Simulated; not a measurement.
# O3IrSr, PBE: a self-consistent calculation at fixed positions

Program: an electronic-structure code (development build), plane waves with its own PAW datasets. The cell is disordered. It was generated, and needn't be a real material.

## Input

Lengths are in Å, energies in eV and positions fractional. Keys for the starting density, mixing and convergence are left out.

```yaml
crystal:
  lattice:
    - [4.526141, -0.293008, -0.515145]
    - [0.1035, 3.923325, -0.407604]
    - [0.592612, 0.666832, 3.164367]
  atoms:
    - { symbol: O, position: [0.926598, 0.555382, 0.839253] }
    - { symbol: O, position: [0.266296, 0.761447, 0.961418] }
    - { symbol: O, position: [0.612507, 0.691286, 0.008849] }
    - { symbol: Ir, position: [0.924683, 0.921212, 0.334418] }
    - { symbol: Sr, position: [0.41817, 0.296868, 0.575529] }
kpoints:
  mp_grid: { grid: [4, 5, 6], shift: [0.5, 0.5, 0.5] }
magnetization:
  spin_polarized: false
scf:
  occupations: { method: fermi_dirac }
  lower_state_search: "off"
hamiltonian:
  pseudopotentials: { kind: paw }
  xc: pbe
basis:
  ecutwfc: 420
```

## Result

- Free energy: -17171.7306 eV per cell, -3434.3461 eV per atom (its zero depends on the PAW datasets)
- Energy extrapolated to zero smearing: -17171.6592 eV per cell
- Valence electrons: 45
- k-points at the start of the run: 60
- Spin: not polarised

Electrons near each atom are the smooth valence density's integral over a sphere (radii in Å: O 0.95, Ir 1.40, Sr 1.40). The spheres may overlap, only waves up to 11 Å⁻¹ are summed, and the values aren't ionic charges.

| Atom | Electrons |
|---|---|
| O 1 | 5.60 |
| O 2 | 5.67 |
| O 3 | 5.69 |
| Ir 4 | 16.05 |
| Sr 5 | 8.33 |

Long-wave Fourier components of the smooth valence density, as the integral over the cell of the density times exp(-iG·r), in electrons:

| h k l | d, Å | Re | Im |
|---|---|---|---|
| 1 0 0 | 4.555 | 6.08 | 3.17 |
| 0 1 0 | 3.921 | 2.89 | 11.2 |
| 0 0 1 | 3.263 | 1.32 | -2.21 |
| 1 -1 0 | 3.021 | 9.77 | -4.31 |
| 1 1 0 | 2.925 | 3.19 | 7.00 |
| 1 0 1 | 2.732 | 1.66 | -6.15 |
| 0 1 1 | 2.654 | -2.60 | -0.60 |
| 1 0 -1 | 2.580 | -6.26 | 4.35 |
| 0 1 -1 | 2.384 | -8.29 | 17.5 |
| 1 1 1 | 2.321 | 3.03 | -15.9 |
| 2 0 0 | 2.277 | 4.92 | 8.36 |
| 1 -1 -1 | 2.267 | -10.1 | 10.6 |
| 1 -1 1 | 2.170 | -3.89 | -5.50 |
| 1 1 -1 | 2.059 | -4.49 | -3.24 |

This state isn't known to be the ground state.
